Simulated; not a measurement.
# In2Li2O3, r2SCAN: a self-consistent calculation at fixed positions

Program: an electronic-structure code (development build), plane waves with its own PAW datasets. The cell is a crystal's, with a point defect. It was generated, and needn't be a real material.

## Input

Lengths are in Å, energies in eV and positions fractional. Keys for the starting density, mixing and convergence are left out.

```yaml
crystal:
  lattice:
    - [-0.134632, 4.303372, -0.09414]
    - [4.174821, -0.134632, 0.047923]
    - [1.968931, 2.184875, -4.673179]
  atoms:
    - { symbol: In, position: [0.030509, 0.986264, 0.003798] }
    - { symbol: In, position: [0.726914, 0.243712, 0.504196] }
    - { symbol: Li, position: [0.508587, 0.507178, 0.995686] }
    - { symbol: Li, position: [0.25376, 0.765362, 0.508679] }
    - { symbol: O, position: [0.242105, 0.239941, 0.49933] }
    - { symbol: O, position: [0.48618, 0.976627, 0.999265] }
    - { symbol: O, position: [0.752244, 0.743496, 0.484836] }
kpoints:
  mp_grid: { grid: [5, 5, 4], shift: [0.5, 0.5, 0.0] }
magnetization:
  spin_polarized: false
scf:
  occupations: { method: fermi_dirac }
  lower_state_search: "off"
hamiltonian:
  pseudopotentials: { kind: paw }
  xc: r2scan
basis:
  ecutwfc: 500
```

## Result

- Free energy: -13341.6332 eV per cell, -1905.9476 eV per atom (its zero depends on the PAW datasets)
- Energy extrapolated to zero smearing: -13341.6224 eV per cell
- Valence electrons: 50
- k-points at the start of the run: 51
- Spin: not polarised

Electrons near each atom are the smooth valence density's integral over a sphere (radii in Å: In 1.40, Li 1.40, O 0.95). The spheres may overlap, only waves up to 11 Å⁻¹ are summed, and the values aren't ionic charges.

| Atom | Electrons |
|---|---|
| In 1 | 11.67 |
| In 2 | 11.71 |
| Li 3 | 3.02 |
| Li 4 | 3.23 |
| O 5 | 5.72 |
| O 6 | 5.74 |
| O 7 | 5.76 |

Long-wave Fourier components of the smooth valence density, as its integral over the cell times exp(-iG·r), in electrons:

| h k l | d, Å | Re | Im |
|---|---|---|---|
| 0 0 1 | 4.646 | -5.31 | -0.37 |
| 1 0 1 | 3.962 | 3.14 | -9.26 |
| 1 0 0 | 3.836 | 0.69 | 4.70 |
| 0 1 0 | 3.832 | 12.5 | -5.24 |
| 0 1 1 | 3.774 | 11.6 | 8.18 |
| 1 -1 0 | 3.089 | 4.31 | -3.09 |
| 1 1 1 | 2.901 | 4.45 | -1.91 |
| 1 -1 1 | 2.628 | 4.00 | -1.21 |
| 1 0 2 | 2.564 | -0.64 | 2.73 |
| 1 -1 -1 | 2.520 | 3.95 | 0.30 |
| 0 1 -1 | 2.511 | 7.55 | 5.94 |
| 1 1 2 | 2.477 | 4.20 | -2.82 |
| 1 0 -1 | 2.463 | 1.10 | -5.63 |
| 0 1 2 | 2.462 | 7.96 | -3.77 |

This state isn't known to be the ground state.
